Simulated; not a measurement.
# LiRhTe6, a composed functional: a self-consistent calculation at fixed positions

Program: an electronic-structure code (development build), plane waves with its own PAW datasets. The cell is a known structure type with other elements put in, at an estimated volume. It was generated, and needn't be a real material.

## Input

Lengths are in Å, energies in eV and positions fractional. Keys for the starting density, mixing and convergence are left out.

```yaml
crystal:
  lattice:
    - [3.462493, 5.997208, 0.0]
    - [-3.462493, 5.997208, 0.0]
    - [0.0, -3.998139, 6.23447]
  atoms:
    - { symbol: Li, position: [0.5, 0.5, 0.5] }
    - { symbol: Rh, position: [0.0, 0.0, 0.0] }
    - { symbol: Te, position: [0.2352, 0.8902, 0.7615] }
    - { symbol: Te, position: [0.6361, 0.2352, 0.7615] }
    - { symbol: Te, position: [0.8902, 0.6361, 0.7615] }
    - { symbol: Te, position: [0.7648, 0.1098, 0.2385] }
    - { symbol: Te, position: [0.3639, 0.7648, 0.2385] }
    - { symbol: Te, position: [0.1098, 0.3639, 0.2385] }
kpoints:
  mp_grid: { grid: [2, 2, 2], shift: [0, 0, 0] }
magnetization:
  spin_polarized: false
scf:
  occupations: { method: cold, width: 0.0902 }
hamiltonian:
  pseudopotentials: { kind: paw }
  xc:
    exchange: pbe
    correlation: pbe
    exx: { coeff: 0.492, omega: 0.109 }
basis:
  ecutwfc: 420
```

## Result

The hybrid ran on the mesh above. Its free energy and density were then corrected to a 3×3×3 mesh, by adding the change that a PBE run showed between the two meshes.

- Free energy: -48540.8269 eV per cell, -6067.6034 eV per atom (its zero depends on the PAW datasets)
- Valence electrons: 116
- k-points at the start of the run: 4
- Spin: not polarised

Electrons near each atom are the smooth valence density's integral over a sphere (radii in Å: Li 1.40, Rh 1.40, Te 1.40). The spheres may overlap, only waves up to 11 Å⁻¹ are summed, and the values aren't ionic charges.

| Atom | Electrons |
|---|---|
| Li 1 | 2.77 |
| Rh 2 | 16.73 |
| Te 3 | 13.92 |
| Te 4 | 13.92 |
| Te 5 | 13.92 |
| Te 6 | 13.92 |
| Te 7 | 13.92 |
| Te 8 | 13.92 |

Long-wave Fourier components of the smooth valence density, as its integral over the cell times exp(-iG·r), in electrons:

| h k l | d, Å | Re | Im |
|---|---|---|---|
| 0 0 1 | 6.234 | 18.6 | 0.00 |
| 0 1 0 | 5.711 | 17.9 | 0.00 |
| 1 1 -1 | 5.711 | 17.9 | 0.00 |
| 1 0 0 | 5.711 | 17.9 | 0.00 |
| 0 1 -1 | 5.048 | 27.0 | 0.00 |
| 1 1 0 | 5.048 | 27.0 | 0.00 |
| 1 0 -1 | 5.048 | 27.0 | 0.00 |
| 0 1 1 | 3.688 | 6.35 | 0.00 |
| 1 1 -2 | 3.688 | 6.35 | 0.00 |
| 1 0 1 | 3.688 | 6.35 | 0.00 |
| 1 2 -1 | 3.462 | -15.2 | 0.00 |
| 2 1 -1 | 3.462 | -15.2 | 0.00 |
| 1 -1 0 | 3.462 | -15.2 | 0.00 |
| 0 1 -2 | 3.174 | 6.44 | 0.00 |

This state isn't known to be the ground state.
